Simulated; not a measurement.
# NaScTe2, r2SCAN: a self-consistent calculation at fixed positions

Program: an electronic-structure code (development build), plane waves with its own PAW datasets. The cell is strained, with displaced atoms. It was generated, and needn't be a real material.

## Input

Lengths are in Å, energies in eV and positions fractional. Keys for the starting density, mixing and convergence are left out.

```yaml
crystal:
  lattice:
    - [4.328637, 0.004388, 0.015082]
    - [-2.160518, 3.699177, 0.066162]
    - [-2.136216, 1.38302, 7.587018]
  atoms:
    - { symbol: Na, position: [0.089539, 0.003185, 0.964622] }
    - { symbol: Sc, position: [0.468975, 0.472181, 0.519133] }
    - { symbol: Te, position: [0.210996, 0.710466, 0.712312] }
    - { symbol: Te, position: [0.768345, 0.184013, 0.346806] }
kpoints:
  mp_grid: { grid: [5, 5, 3], shift: [0.5, 0.5, 0.5] }
magnetization:
  spin_polarized: false
scf:
  occupations: { method: fermi_dirac, width: 0.0783 }
  lower_state_search: "off"
hamiltonian:
  pseudopotentials: { kind: paw }
  xc: r2scan
basis:
  ecutwfc: 500
```

## Result

- Free energy: -17623.7758 eV per cell, -4405.9439 eV per atom (its zero depends on the PAW datasets)
- Energy extrapolated to zero smearing: -17623.7758 eV per cell
- Valence electrons: 52
- k-points at the start of the run: 38
- Spin: not polarised

Electrons near each atom are the smooth valence density's integral over a sphere (radii in Å: Na 1.40, Sc 1.40, Te 1.40). The spheres may overlap, only waves up to 11 Å⁻¹ are summed, and the values aren't ionic charges.

| Atom | Electrons |
|---|---|
| Na 1 | 8.20 |
| Sc 2 | 9.55 |
| Te 3 | 14.32 |
| Te 4 | 14.31 |

Long-wave Fourier components of the smooth valence density, as its integral over the cell times exp(-iG·r), in electrons:

| h k l | d, Å | Re | Im |
|---|---|---|---|
| 0 0 1 | 7.565 | -13.3 | 5.22 |
| 0 0 2 | 3.783 | -0.33 | 6.81 |
| 1 0 0 | 3.705 | 2.84 | -5.00 |
| 1 -1 -1 | 3.692 | 1.41 | -6.25 |
| 0 1 0 | 3.628 | 1.69 | -0.80 |
| 0 1 1 | 3.559 | -6.21 | -1.17 |
| 1 -1 0 | 3.531 | -6.96 | 2.03 |
| 1 0 -1 | 3.524 | -8.56 | -7.99 |
| 1 0 1 | 3.160 | 29.1 | -3.74 |
| 1 -1 -2 | 3.139 | 26.3 | -2.22 |
| 0 1 -1 | 3.044 | 27.0 | 8.50 |
| 0 1 2 | 2.925 | 12.6 | 2.62 |
| 1 -1 1 | 2.864 | 10.5 | -6.49 |
| 1 0 -2 | 2.850 | 8.07 | -3.36 |

This state isn't known to be the ground state.
